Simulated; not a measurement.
# HgAs2O6, a composed functional: a self-consistent calculation at fixed positions

Program: an electronic-structure code (development build), plane waves with its own PAW datasets. The cell is a crystal's, with a point defect. It was generated, and needn't be a real material.

## Input

Lengths are in Å, energies in eV and positions fractional. Keys for the starting density, mixing and convergence are left out.

```yaml
crystal:
  lattice:
    - [4.75045, 0.067412, 0.140306]
    - [-2.316845, 4.310872, -0.022588]
    - [0.144214, 0.056453, 5.215135]
  atoms:
    - { symbol: Hg, position: [0.990563, 0.004355, 0.000742] }
    - { symbol: As, position: [0.351918, 0.675383, 0.509004] }
    - { symbol: O, position: [0.676709, 0.335435, 0.50632] }
    - { symbol: O, position: [0.373928, 0.006974, 0.301147] }
    - { symbol: O, position: [0.002618, 0.37774, 0.298113] }
    - { symbol: O, position: [0.63102, 0.607654, 0.286671] }
    - { symbol: O, position: [0.978966, 0.607096, 0.715146] }
    - { symbol: As, position: [0.624522, 0.996334, 0.719244] }
    - { symbol: O, position: [0.381369, 0.400814, 0.689022] }
kpoints:
  mp_grid: { grid: [4, 4, 4], shift: [0.0, 0.0, 0.0] }
magnetization:
  spin_polarized: false
scf:
  occupations: { method: fermi_dirac }
  lower_state_search: "off"
hamiltonian:
  pseudopotentials: { kind: paw }
  xc: { exchange: { slater: 0.6, pbe: 0.4 }, correlation: vwn5 }
basis:
  ecutwfc: 420
```

## Result

- Free energy: -26678.9171 eV per cell, -2964.3241 eV per atom (its zero depends on the PAW datasets)
- Energy extrapolated to zero smearing: -26678.8335 eV per cell
- Valence electrons: 86
- k-points at the start of the run: 36
- Spin: not polarised

Electrons near each atom are the smooth valence density's integral over a sphere (radii in Å: Hg 1.40, As 1.40, O 0.95). The spheres may overlap, only waves up to 11 Å⁻¹ are summed, and the values aren't ionic charges.

| Atom | Electrons |
|---|---|
| Hg 1 | 18.54 |
| As 2 | 16.44 |
| O 3 | 5.41 |
| O 4 | 5.49 |
| O 5 | 5.47 |
| O 6 | 5.54 |
| O 7 | 5.52 |
| As 8 | 14.96 |
| O 9 | 5.70 |

Long-wave Fourier components of the smooth valence density, as the integral over the cell of the density times exp(-iG·r), in electrons:

| h k l | d, Å | Re | Im |
|---|---|---|---|
| 0 0 1 | 5.208 | -11.3 | 8.00 |
| 0 1 0 | 4.343 | 8.79 | 5.85 |
| 1 0 0 | 4.211 | -2.93 | 1.50 |
| 1 -1 0 | 4.117 | -1.19 | 12.1 |
| 1 0 1 | 3.375 | 19.4 | 0.52 |
| 0 1 1 | 3.369 | 19.6 | -0.09 |
| 0 1 -1 | 3.302 | 22.1 | -10.5 |
| 1 -1 1 | 3.293 | 15.5 | -9.93 |
| 1 0 -1 | 3.182 | 27.5 | 9.80 |
| 1 -1 -1 | 3.169 | 26.8 | -0.35 |
| 0 0 2 | 2.604 | -1.16 | -2.89 |
| 1 1 0 | 2.501 | 8.41 | 1.28 |
| 1 -2 0 | 2.442 | 7.90 | 4.52 |
| 2 -1 0 | 2.372 | 12.1 | -5.46 |

This state isn't known to be the ground state.
